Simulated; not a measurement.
# Cl6NaTl2B, PBE: a self-consistent calculation at fixed positions

Program: an electronic-structure code (development build), plane waves with its own PAW datasets. The cell is a known structure type with other elements put in, then strained and with its atoms displaced. It was generated, and needn't be a real material.

## Input

Lengths are in Å, energies in eV and positions fractional. Keys for the starting density, mixing and convergence are left out.

```yaml
crystal:
  lattice:
    - [-0.200607, 5.000318, 4.98294]
    - [5.019797, -0.120825, 4.903157]
    - [4.96503, 4.865769, -0.066058]
  atoms:
    - { symbol: Cl, position: [0.804726, 0.23776, 0.226091] }
    - { symbol: Cl, position: [0.212409, 0.797862, 0.241109] }
    - { symbol: Cl, position: [0.238156, 0.763343, 0.750969] }
    - { symbol: Cl, position: [0.749189, 0.239679, 0.798702] }
    - { symbol: Cl, position: [0.197504, 0.271822, 0.785728] }
    - { symbol: Cl, position: [0.739788, 0.760729, 0.253322] }
    - { symbol: Na, position: [0.516078, 0.484051, 0.517456] }
    - { symbol: Tl, position: [0.217412, 0.239676, 0.273963] }
    - { symbol: Tl, position: [0.725174, 0.757993, 0.820429] }
    - { symbol: B, position: [0.970063, 0.984761, 0.990753] }
kpoints:
  mp_grid: { grid: [3, 3, 3], shift: [0.0, 0.5, 0.0] }
magnetization:
  spin_polarized: false
scf:
  occupations: { method: fermi_dirac }
  lower_state_search: "off"
hamiltonian:
  pseudopotentials: { kind: paw }
  xc: pbe
basis:
  ecutwfc: 420
```

## Result

- Free energy: -31014.0094 eV per cell, -3101.4009 eV per atom (its zero depends on the PAW datasets)
- Energy extrapolated to zero smearing: -31014.0065 eV per cell
- Valence electrons: 80
- k-points at the start of the run: 14
- Spin: not polarised

Electrons near each atom are the smooth valence density's integral over a sphere (radii in Å: Cl 1.28, Na 1.40, Tl 1.40, B 1.15). The spheres may overlap, only waves up to 11 Å⁻¹ are summed, and the values aren't ionic charges.

| Atom | Electrons |
|---|---|
| Cl 1 | 6.17 |
| Cl 2 | 6.12 |
| Cl 3 | 6.13 |
| Cl 4 | 6.19 |
| Cl 5 | 6.16 |
| Cl 6 | 6.17 |
| Na 7 | 8.38 |
| Tl 8 | 11.09 |
| Tl 9 | 11.09 |
| B 10 | 1.99 |

Long-wave Fourier components of the smooth valence density, as its integral over the cell times exp(-iG·r), in electrons:

| h k l | d, Å | Re | Im |
|---|---|---|---|
| 1 0 0 | 5.954 | 0.07 | 1.30 |
| 0 1 0 | 5.830 | -1.90 | -0.89 |
| 0 0 1 | 5.748 | 1.33 | -0.31 |
| 1 1 1 | 5.648 | -9.91 | 1.68 |
| 0 1 1 | 5.086 | 1.36 | 0.00 |
| 1 0 1 | 4.989 | 1.34 | 1.31 |
| 1 1 0 | 4.974 | 0.89 | -5.62 |
| 1 -1 0 | 3.655 | 16.2 | 3.22 |
| 1 0 -1 | 3.609 | 14.9 | 8.79 |
| 2 1 1 | 3.525 | 14.9 | -2.77 |
| 0 1 -1 | 3.520 | 15.4 | 5.41 |
| 1 2 1 | 3.506 | 14.7 | -1.31 |
| 1 1 2 | 3.475 | 13.6 | -6.14 |
| 1 -1 -1 | 3.125 | -3.29 | 3.46 |

This state isn't known to be the ground state.
